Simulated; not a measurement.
# WSF5, PBE with spin-orbit coupling: a self-consistent calculation at fixed positions

Program: an electronic-structure code (development build), plane waves with its own PAW datasets. The cell is a known structure type with other elements put in, at an estimated volume. It was generated, and needn't be a real material.

## Input

Lengths are in Å, energies in eV and positions fractional. Keys for the starting density, mixing and convergence are left out.

```yaml
crystal:
  lattice:
    - [0.0, 0.0, 3.773915]
    - [3.940523, -3.290267, 1.886957]
    - [3.940523, 3.290267, -1.886957]
  atoms:
    - { symbol: W, position: [0.0, 0.0, 0.0], spin: 1, spin_axis: [0.72047, 0.60158, -0.345] }
    - { symbol: S, position: [0.0, 0.5, 0.5] }
    - { symbol: F, position: [0.0, 0.742, 0.742] }
    - { symbol: F, position: [0.0, 0.258, 0.258] }
    - { symbol: F, position: [0.5, 0.5, 0.5] }
    - { symbol: F, position: [0.709, 0.791, 0.209] }
    - { symbol: F, position: [0.291, 0.209, 0.791] }
kpoints:
  mp_grid: { grid: [6, 4, 4], shift: [0.0, 0.0, 0.0] }
magnetization:
  noncollinear: true
  spin_orbit: true
scf:
  occupations: { method: fermi_dirac, width: 0.0823 }
hamiltonian:
  pseudopotentials: { kind: paw_fr }
  xc: pbe
basis:
  ecutwfc: 420
```

## Result

- Free energy: -15343.7394 eV per cell, -2191.9628 eV per atom (its zero depends on the PAW datasets)
- Energy extrapolated to zero smearing: -15343.7035 eV per cell
- Valence electrons: 55
- k-points at the start of the run: 52
- Spin: spinor wavefunctions
- Total spin moment of the cell: about (0.0, 3.9, 0.2) μB

Electrons near each atom are the smooth valence density's integral over a sphere (radii in Å: W 1.40, S 1.32, F 0.96). The spheres may overlap, only waves up to 11 Å⁻¹ are summed, and the values aren't ionic charges. The spin moments are the program's own, under a smooth weight round each atom that overlaps its neighbours', so an atom can show some of a neighbour's spin and they needn't add up to the total.

| Atom | Electrons | Spin moment (x, y, z), μB |
|---|---|---|
| W 1 | 12.19 | 0.00, 2.00, 0.09 |
| S 2 | 5.73 | 0.00, 0.42, 0.04 |
| F 3 | 6.74 | 0.00, 0.29, 0.02 |
| F 4 | 6.74 | 0.00, 0.29, 0.02 |
| F 5 | 6.73 | 0.00, 0.12, 0.01 |
| F 6 | 6.70 | 0.00, 0.22, 0.01 |
| F 7 | 6.70 | 0.00, 0.22, 0.01 |

Long-wave Fourier components of the smooth valence density, as its integral over the cell times exp(-iG·r), in electrons:

| h k l | d, Å | Re | Im |
|---|---|---|---|
| 0 0 1 | 5.051 | 2.73 | 0.00 |
| 0 1 0 | 5.051 | 2.73 | 0.00 |
| 0 1 1 | 3.941 | 18.6 | 0.00 |
| 1 0 -1 | 3.404 | -0.87 | 0.00 |
| 1 1 0 | 3.404 | -0.87 | 0.00 |
| 0 1 -1 | 3.290 | 17.9 | 0.00 |
| 1 0 0 | 3.274 | 13.5 | 0.00 |
| 1 1 -1 | 3.274 | 13.5 | 0.00 |
| 0 0 2 | 2.526 | -5.68 | 0.00 |
| 0 2 0 | 2.526 | -5.68 | 0.00 |
| 1 1 1 | 2.518 | -9.39 | 0.00 |
| 1 -1 -1 | 2.518 | -9.39 | 0.00 |
| 1 0 -2 | 2.518 | -9.39 | 0.00 |
| 1 2 0 | 2.518 | -9.39 | 0.00 |

This state isn't known to be the ground state.
